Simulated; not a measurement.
# SeK, PBE: a self-consistent calculation at fixed positions

Program: an electronic-structure code (development build), plane waves with its own PAW datasets. The cell is a known structure type with other elements put in, then strained and with its atoms displaced. It was generated, and needn't be a real material.

## Input

Lengths are in Å, energies in eV and positions fractional. Keys for the starting density, mixing and convergence are left out.

```yaml
crystal:
  lattice:
    - [-0.035766, 3.102884, 3.093527]
    - [3.140667, -0.048784, 3.106545]
    - [3.129805, 3.10504, -0.037923]
  atoms:
    - { symbol: Se, position: [0.528673, 0.442293, 0.51801] }
    - { symbol: K, position: [0.967082, 0.027674, 0.016218] }
kpoints:
  mp_grid: { grid: [5, 5, 5], shift: [0.5, 0.0, 0.0] }
magnetization:
  spin_polarized: false
scf:
  occupations: { method: fermi_dirac }
  lower_state_search: "off"
hamiltonian:
  pseudopotentials: { kind: paw }
  xc: pbe
basis:
  ecutwfc: 420
```

## Result

- Free energy: -7007.4740 eV per cell, -3503.7370 eV per atom (its zero depends on the PAW datasets)
- Energy extrapolated to zero smearing: -7007.3984 eV per cell
- Valence electrons: 25
- k-points at the start of the run: 63
- Spin: not polarised

Electrons near each atom are the smooth valence density's integral over a sphere (radii in Å: Se 1.40, K 1.40). The spheres may overlap, only waves up to 11 Å⁻¹ are summed, and the values aren't ionic charges.

| Atom | Electrons |
|---|---|
| Se 1 | 14.84 |
| K 2 | 7.91 |

Long-wave Fourier components of the smooth valence density, as its integral over the cell times exp(-iG·r), in electrons:

| h k l | d, Å | Re | Im |
|---|---|---|---|
| 0 1 0 | 3.646 | -5.59 | -5.34 |
| 0 0 1 | 3.629 | -6.23 | 0.78 |
| 1 0 0 | 3.626 | -6.21 | 3.38 |
| 1 1 1 | 3.571 | -6.23 | -1.24 |
| 0 1 1 | 3.153 | 16.0 | 1.35 |
| 1 0 1 | 3.128 | 15.9 | -2.70 |
| 1 1 0 | 3.119 | 16.2 | 2.20 |
| 1 -1 0 | 2.237 | 10.7 | -3.14 |
| 0 1 -1 | 2.227 | 11.2 | 3.68 |
| 1 0 -1 | 2.226 | 11.9 | 0.50 |
| 1 2 1 | 2.208 | 11.1 | 2.74 |
| 1 1 2 | 2.204 | 11.9 | -0.97 |
| 2 1 1 | 2.191 | 11.8 | -0.47 |
| 1 -1 -1 | 1.907 | -4.32 | 4.33 |

This state isn't known to be the ground state.
